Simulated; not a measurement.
# SnAs, RPBE: a self-consistent calculation at fixed positions

Program: an electronic-structure code (development build), plane waves with its own PAW datasets. The cell is a known structure type with other elements put in, at an estimated volume, with no exact symmetry. It was generated, and needn't be a real material.

## Input

Lengths are in Å, energies in eV and positions fractional. Keys for the starting density, mixing and convergence are left out.

```yaml
crystal:
  lattice:
    - [-0.08907321, 2.94971385, 3.091886]
    - [2.9620484, 0.03931426, 2.96349853]
    - [3.03173532, 2.8910133, -0.03037266]
  atoms:
    - { symbol: Sn, position: [0.986042, 0.980009, 0.993065] }
    - { symbol: As, position: [0.244858, 0.223932, 0.24024] }
kpoints:
  mp_grid: { grid: [5, 5, 5], shift: [0.0, 0.5, 0.0] }
magnetization:
  spin_polarized: false
scf:
  occupations: { method: fermi_dirac }
  lower_state_search: "off"
hamiltonian:
  pseudopotentials: { kind: paw }
  xc: rpbe
basis:
  ecutwfc: 420
```

## Result

- Free energy: -10894.0999 eV per cell, -5447.0499 eV per atom (its zero depends on the PAW datasets)
- Energy extrapolated to zero smearing: -10894.0806 eV per cell
- Valence electrons: 29
- k-points at the start of the run: 63
- Spin: not polarised

Electrons near each atom are the smooth valence density's integral over a sphere (radii in Å: Sn 1.40, As 1.40). The spheres may overlap, only waves up to 11 Å⁻¹ are summed, and the values aren't ionic charges.

| Atom | Electrons |
|---|---|
| Sn 1 | 12.39 |
| As 2 | 14.24 |

Long-wave Fourier components of the smooth valence density, as its integral over the cell times exp(-iG·r), in electrons:

| h k l | d, Å | Re | Im |
|---|---|---|---|
| 1 0 0 | 3.560 | 9.58 | -10.3 |
| 0 0 1 | 3.466 | 9.76 | -10.6 |
| 1 1 1 | 3.427 | 5.95 | 12.8 |
| 0 1 0 | 3.366 | 10.6 | -9.61 |
| 1 1 0 | 3.038 | -1.91 | -0.25 |
| 0 1 1 | 3.038 | -1.78 | -0.89 |
| 1 0 1 | 2.900 | -1.95 | 0.13 |
| 1 0 -1 | 2.207 | 13.8 | 0.04 |
| 2 1 1 | 2.133 | 12.7 | 4.11 |
| 1 -1 0 | 2.103 | 13.0 | -1.20 |
| 1 2 1 | 2.095 | 12.0 | 5.13 |
| 1 1 2 | 2.092 | 12.4 | 3.99 |
| 0 1 -1 | 2.064 | 12.7 | 1.21 |
| 2 1 0 | 1.869 | 3.03 | 7.87 |

This state isn't known to be the ground state.
